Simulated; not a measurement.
# Am2O4, PBE: a self-consistent calculation at fixed positions

Program: an electronic-structure code (development build), plane waves with its own PAW datasets. The cell is a known structure type with other elements put in, at an estimated volume. It was generated, and needn't be a real material.

## Input

Lengths are in Å, energies in eV and positions fractional. Keys for the starting density, mixing and convergence are left out.

```yaml
crystal:
  lattice:
    - [2.70458131, 2.70458131, 0.0]
    - [-2.70458131, 2.70458131, 0.0]
    - [0.0, 0.0, 5.40916262]
  atoms:
    - { symbol: Am, position: [0.0, 0.0, 0.0], spin: 5.0 }
    - { symbol: Am, position: [0.5, 0.5, 0.5], spin: -5.0 }
    - { symbol: O, position: [0.5, 0.0, 0.25] }
    - { symbol: O, position: [0.0, 0.5, 0.75] }
    - { symbol: O, position: [0.5, 0.0, 0.75] }
    - { symbol: O, position: [0.0, 0.5, 0.25] }
kpoints:
  mp_grid: { grid: [5, 5, 4], shift: [0.5, 0.5, 0.5] }
magnetization:
  spin_polarized: true
scf:
  occupations: { method: gaussian, width: 0.0202 }
hamiltonian:
  pseudopotentials: { kind: paw }
  xc: pbe
basis:
  ecutwfc: 420
```

## Result

- Free energy: -33507.1266 eV per cell, -5584.5211 eV per atom (its zero depends on the PAW datasets)
- Energy extrapolated to zero smearing: -33507.1260 eV per cell
- Valence electrons: 58
- k-points at the start of the run: 12
- Spin: collinear
- Total spin moment of the cell: about -10.0 μB

Electrons near each atom are the smooth valence density's integral over a sphere (radii in Å: Am 1.40, O 0.95). The spheres may overlap, only waves up to 11 Å⁻¹ are summed, and the values aren't ionic charges. The spin moments are the program's own, from other spheres that don't overlap.

| Atom | Electrons | Spin moment, μB |
|---|---|---|
| Am 1 | 14.40 | -4.83 |
| Am 2 | 14.40 | -4.83 |
| O 3 | 5.68 | 0.16 |
| O 4 | 5.68 | 0.16 |
| O 5 | 5.68 | 0.16 |
| O 6 | 5.68 | 0.16 |

Long-wave Fourier components of the smooth valence density, as the integral over the cell of the density times exp(-iG·r), in electrons:

| h k l | d, Å | Re | Im |
|---|---|---|---|
| 0 1 1 | 3.123 | 17.9 | 0.00 |
| 0 1 -1 | 3.123 | 17.9 | 0.00 |
| 1 0 1 | 3.123 | 17.9 | 0.00 |
| 1 0 -1 | 3.123 | 17.9 | 0.00 |
| 0 0 2 | 2.705 | -1.71 | 0.00 |
| 1 1 0 | 2.705 | -1.72 | 0.00 |
| 1 -1 0 | 2.705 | -1.72 | 0.00 |
| 0 2 0 | 1.912 | 19.6 | 0.00 |
| 1 1 2 | 1.912 | 19.6 | 0.00 |
| 1 1 -2 | 1.912 | 19.6 | 0.00 |
| 1 -1 2 | 1.912 | 19.6 | 0.00 |
| 1 -1 -2 | 1.912 | 19.6 | 0.00 |
| 2 0 0 | 1.912 | 19.6 | 0.00 |
| 0 1 3 | 1.631 | 5.41 | 0.00 |

This state isn't known to be the ground state. An open f shell has many self-consistent states, and a run often ends in a higher one.
